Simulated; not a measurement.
# F6In2, r2SCAN: a self-consistent calculation at fixed positions

Program: an electronic-structure code (development build), plane waves with its own PAW datasets. The cell matches entry 1528562 of the Crystallography Open Database, at 0.985 times its volume per atom.

## Input

Lengths are in Å, energies in eV and positions fractional. Keys for the starting density, mixing and convergence are left out.

```yaml
crystal:
  lattice:
    - [1.422016, -4.449058, 0.0]
    - [0.0, 2.45178, -3.97555]
    - [6.248877, 4.449058, 0.0]
  atoms:
    - { symbol: F, position: [0.8333, 0.75, 0.75] }
    - { symbol: F, position: [0.25, 0.3333, 0.75] }
    - { symbol: F, position: [0.6667, 0.1667, 0.75] }
    - { symbol: F, position: [0.1667, 0.25, 0.25] }
    - { symbol: F, position: [0.75, 0.6667, 0.25] }
    - { symbol: F, position: [0.3333, 0.8333, 0.25] }
    - { symbol: In, position: [0.0, 0.0, 0.0] }
    - { symbol: In, position: [0.5, 0.5, 0.5] }
kpoints:
  mp_grid: { grid: [5, 5, 3], shift: [0.0, 0.0, 0.5] }
magnetization:
  spin_polarized: false
scf:
  occupations: { method: fermi_dirac, width: 0.096 }
  lower_state_search: "off"
hamiltonian:
  pseudopotentials: { kind: paw }
  xc: r2scan
basis:
  ecutwfc: 500
```

## Result

- Free energy: -16080.5808 eV per cell, -2010.0726 eV per atom (its zero depends on the PAW datasets)
- Energy extrapolated to zero smearing: -16080.5748 eV per cell
- Valence electrons: 68
- k-points at the start of the run: 24
- Spin: not polarised

Electrons near each atom are the smooth valence density's integral over a sphere (radii in Å: F 0.96, In 1.40). The spheres may overlap, only waves up to 11 Å⁻¹ are summed, and the values aren't ionic charges.

| Atom | Electrons |
|---|---|
| F 1 | 6.68 |
| F 2 | 6.68 |
| F 3 | 6.68 |
| F 4 | 6.68 |
| F 5 | 6.68 |
| F 6 | 6.68 |
| In 7 | 10.93 |
| In 8 | 10.93 |

Long-wave Fourier components of the smooth valence density, as its integral over the cell times exp(-iG·r), in electrons:

| h k l | d, Å | Re | Im |
|---|---|---|---|
| 0 1 1 | 3.787 | 26.3 | 0.00 |
| 1 0 -1 | 3.787 | 26.3 | 0.00 |
| 1 -1 0 | 3.787 | 26.3 | 0.00 |
| 0 0 2 | 3.591 | -19.6 | 0.00 |
| 0 1 -1 | 3.234 | 7.29 | 0.00 |
| 1 0 1 | 3.234 | 7.29 | 0.00 |
| 1 -1 -2 | 3.234 | 7.29 | 0.00 |
| 1 1 0 | 2.335 | 0.55 | 0.00 |
| 1 -2 -1 | 2.335 | 0.55 | 0.00 |
| 2 -1 -1 | 2.335 | 0.55 | 0.00 |
| 0 1 3 | 2.242 | 4.93 | 0.00 |
| 1 0 -3 | 2.242 | 4.93 | 0.00 |
| 1 -1 2 | 2.242 | 4.93 | 0.00 |
| 1 1 1 | 2.221 | -16.5 | 0.00 |

This state isn't known to be the ground state.
